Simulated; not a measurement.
# Sc2Mg2, PBE: a self-consistent calculation at fixed positions

Program: an electronic-structure code (development build), plane waves with its own PAW datasets. The cell is a known structure type with other elements put in, then strained and with its atoms displaced. It was generated, and needn't be a real material.

## Input

Lengths are in Å, energies in eV and positions fractional. Keys for the starting density, mixing and convergence are left out.

```yaml
crystal:
  lattice:
    - [5.009737, 0.031455, 0.019751]
    - [0.038042, 6.065492, 0.006109]
    - [0.0511, 0.0055, 5.235191]
  atoms:
    - { symbol: Sc, position: [0.036182, 0.186933, 0.18783] }
    - { symbol: Sc, position: [0.036638, 0.798106, 0.696043] }
    - { symbol: Mg, position: [0.525649, 0.631806, 0.181016] }
    - { symbol: Mg, position: [0.443811, 0.346104, 0.686289] }
kpoints:
  mp_grid: { grid: [4, 3, 4], shift: [0.5, 0.0, 0.0] }
magnetization:
  spin_polarized: false
scf:
  occupations: { method: fermi_dirac, width: 0.1277 }
  lower_state_search: "off"
hamiltonian:
  pseudopotentials: { kind: paw }
  xc: pbe
basis:
  ecutwfc: 420
```

## Result

- Free energy: -8116.2695 eV per cell, -2029.0674 eV per atom (its zero depends on the PAW datasets)
- Energy extrapolated to zero smearing: -8116.0361 eV per cell
- Valence electrons: 42
- k-points at the start of the run: 24
- Spin: not polarised

Electrons near each atom are the smooth valence density's integral over a sphere (radii in Å: Sc 1.40, Mg 1.40). The spheres may overlap, only waves up to 11 Å⁻¹ are summed, and the values aren't ionic charges.

| Atom | Electrons |
|---|---|
| Sc 1 | 9.18 |
| Sc 2 | 9.17 |
| Mg 3 | 8.69 |
| Mg 4 | 8.72 |

Long-wave Fourier components of the smooth valence density, as its integral over the cell times exp(-iG·r), in electrons:

| h k l | d, Å | Re | Im |
|---|---|---|---|
| 0 1 0 | 6.065 | -4.74 | -0.48 |
| 0 0 1 | 5.235 | 0.69 | 0.28 |
| 1 0 0 | 5.009 | 0.33 | -5.54 |
| 0 1 1 | 3.967 | -2.07 | 0.08 |
| 0 1 -1 | 3.959 | 1.81 | -0.20 |
| 1 1 0 | 3.886 | 11.3 | 0.12 |
| 1 -1 0 | 3.839 | 17.4 | -1.03 |
| 1 0 1 | 3.644 | 3.58 | 1.85 |
| 1 0 -1 | 3.595 | -3.62 | 1.10 |
| 1 1 1 | 3.138 | -22.5 | -9.28 |
| 1 -1 1 | 3.109 | 19.8 | 4.79 |
| 1 1 -1 | 3.103 | 22.9 | -9.51 |
| 1 -1 -1 | 3.082 | -17.0 | 10.2 |
| 0 2 0 | 3.033 | -12.5 | -1.33 |

This state isn't known to be the ground state.
